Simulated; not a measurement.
# Pt2F4Ag2, PBE: a self-consistent calculation at fixed positions

Program: an electronic-structure code (development build), plane waves with its own PAW datasets. The cell is a known structure type with other elements put in, at an estimated volume. It was generated, and needn't be a real material.

## Input

Lengths are in Å, energies in eV and positions fractional. Keys for the starting density, mixing and convergence are left out.

```yaml
crystal:
  lattice:
    - [1.621078, 2.807788, 0.0]
    - [-1.621078, 2.807788, 0.0]
    - [0.0, 0.0, 13.2236]
  atoms:
    - { symbol: Pt, position: [0.0, 0.0, 0.0] }
    - { symbol: Pt, position: [0.0, 0.0, 0.5] }
    - { symbol: F, position: [0.33333, 0.33334, 0.08333] }
    - { symbol: F, position: [0.66667, 0.66666, 0.58333] }
    - { symbol: F, position: [0.33333, 0.33334, 0.41667] }
    - { symbol: F, position: [0.66667, 0.66666, 0.91667] }
    - { symbol: Ag, position: [0.33333, 0.33334, 0.25] }
    - { symbol: Ag, position: [0.66667, 0.66666, 0.75] }
kpoints:
  mp_grid: { grid: [6, 6, 2], shift: [0.0, 0.0, 0.0] }
magnetization:
  spin_polarized: false
scf:
  occupations: { method: fermi_dirac, width: 0.097 }
  lower_state_search: "off"
hamiltonian:
  pseudopotentials: { kind: paw }
  xc: pbe
basis:
  ecutwfc: 420
```

## Result

- Free energy: -43449.0919 eV per cell, -5431.1365 eV per atom (its zero depends on the PAW datasets)
- Energy extrapolated to zero smearing: -43448.9581 eV per cell
- Valence electrons: 102
- k-points at the start of the run: 14
- Spin: not polarised

Electrons near each atom are the smooth valence density's integral over a sphere (radii in Å: Pt 1.40, F 0.96, Ag 1.40). The spheres may overlap, only waves up to 11 Å⁻¹ are summed, and the values aren't ionic charges.

| Atom | Electrons |
|---|---|
| Pt 1 | 16.89 |
| Pt 2 | 16.89 |
| F 3 | 6.70 |
| F 4 | 6.70 |
| F 5 | 6.70 |
| F 6 | 6.70 |
| Ag 7 | 17.91 |
| Ag 8 | 17.91 |

Long-wave Fourier components of the smooth valence density, as its integral over the cell times exp(-iG·r), in electrons:

| h k l | d, Å | Re | Im |
|---|---|---|---|
| 0 0 2 | 6.612 | 10.7 | 0.00 |
| 0 0 4 | 3.306 | 39.2 | 0.00 |
| 0 1 0 | 2.808 | -1.92 | 0.00 |
| 1 0 0 | 2.808 | -1.92 | 0.00 |
| 1 1 0 | 2.808 | -1.92 | 0.00 |
| 0 1 1 | 2.747 | -29.3 | 0.00 |
| 0 1 -1 | 2.747 | 29.3 | 0.00 |
| 1 0 1 | 2.747 | -29.3 | 0.00 |
| 1 0 -1 | 2.747 | 29.3 | 0.00 |
| 1 1 1 | 2.747 | 29.3 | 0.00 |
| 1 1 -1 | 2.747 | -29.3 | 0.00 |
| 0 1 2 | 2.584 | 25.0 | 0.00 |
| 0 1 -2 | 2.584 | 25.0 | 0.00 |
| 1 0 2 | 2.584 | 25.0 | 0.00 |

This state isn't known to be the ground state.
